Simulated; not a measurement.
# Fe6Ga6Sc, r2SCAN: a self-consistent calculation at fixed positions

Program: an electronic-structure code (development build), plane waves with its own PAW datasets. The cell is a slab in vacuum. It was generated, and needn't be a real material.

## Input

Lengths are in Å, energies in eV and positions fractional. Keys for the starting density, mixing and convergence are left out.

```yaml
crystal:
  lattice:
    - [9.001192, 0.0, 0.0]
    - [-0.119432, -5.110733, 0.0]
    - [0.0, 0.0, 19.89738769]
  atoms:
    - { symbol: Fe, position: [0.581076, 0.078589, 0.46504639] }
    - { symbol: Fe, position: [0.081708, 0.568039, 0.45852088] }
    - { symbol: Ga, position: [0.758561, 0.082841, 0.57275597] }
    - { symbol: Ga, position: [0.42195, 0.083238, 0.57233932] }
    - { symbol: Ga, position: [0.094713, 0.084791, 0.50243211] }
    - { symbol: Ga, position: [0.581433, 0.581116, 0.42719176] }
    - { symbol: Sc, position: [0.591111, 0.58366, 0.57022425] }
    - { symbol: Ga, position: [0.253354, 0.576903, 0.57280824] }
    - { symbol: Ga, position: [0.932572, 0.581093, 0.57268628] }
    - { symbol: Fe, position: [0.830423, 0.339905, 0.46055793] }
    - { symbol: Fe, position: [0.842566, 0.842592, 0.46369947] }
    - { symbol: Fe, position: [0.344032, 0.824594, 0.46195333] }
    - { symbol: Fe, position: [0.337279, 0.321325, 0.46135865] }
kpoints:
  mp_grid: { grid: [2, 4, 1], shift: [0.5, 0.0, 0.0] }
magnetization:
  spin_polarized: false
scf:
  occupations: { method: fermi_dirac, width: 0.0204 }
  lower_state_search: "off"
hamiltonian:
  pseudopotentials: { kind: paw }
  xc: r2scan
efield:
  axis: 3
  dipole_correction: true
basis:
  ecutwfc: 500
```

## Result

- Free energy: -51782.8236 eV per cell, -3983.2941 eV per atom (its zero depends on the PAW datasets)
- Energy extrapolated to zero smearing: -51782.8015 eV per cell
- Valence electrons: 185
- k-points at the start of the run: 4
- Spin: not polarised

Electrons near each atom are the smooth valence density's integral over a sphere (radii in Å: Fe 1.40, Ga 1.40, Sc 1.40). The spheres may overlap, only waves up to 11 Å⁻¹ are summed, and the values aren't ionic charges.

| Atom | Electrons |
|---|---|
| Fe 1 | 15.58 |
| Fe 2 | 15.42 |
| Ga 3 | 11.92 |
| Ga 4 | 11.94 |
| Ga 5 | 11.89 |
| Ga 6 | 11.98 |
| Sc 7 | 9.30 |
| Ga 8 | 11.82 |
| Ga 9 | 11.83 |
| Fe 10 | 15.48 |
| Fe 11 | 15.47 |
| Fe 12 | 15.54 |
| Fe 13 | 15.54 |

Long-wave Fourier components of the smooth valence density, as its integral over the cell times exp(-iG·r), in electrons:

| h k l | d, Å | Re | Im |
|---|---|---|---|
| 0 0 1 | 19.897 | -173 | -0.83 |
| 0 0 2 | 9.949 | 139 | 4.91 |
| 1 0 0 | 8.999 | -8.94 | 4.17 |
| 1 0 1 | 8.199 | 7.65 | -1.78 |
| 1 0 -1 | 8.199 | 6.65 | -4.53 |
| 1 0 2 | 6.674 | -3.24 | -2.03 |
| 1 0 -2 | 6.674 | -1.41 | 2.87 |
| 0 0 3 | 6.633 | -92.9 | -13.9 |
| 1 0 3 | 5.339 | -2.94 | 6.21 |
| 1 0 -3 | 5.339 | -5.26 | 0.17 |
| 0 1 0 | 5.111 | -7.72 | 2.45 |
| 0 0 4 | 4.974 | 43.9 | 27.1 |
| 0 1 1 | 4.950 | 6.38 | 0.24 |
| 0 1 -1 | 4.950 | 5.20 | -3.38 |

This state isn't known to be the ground state.
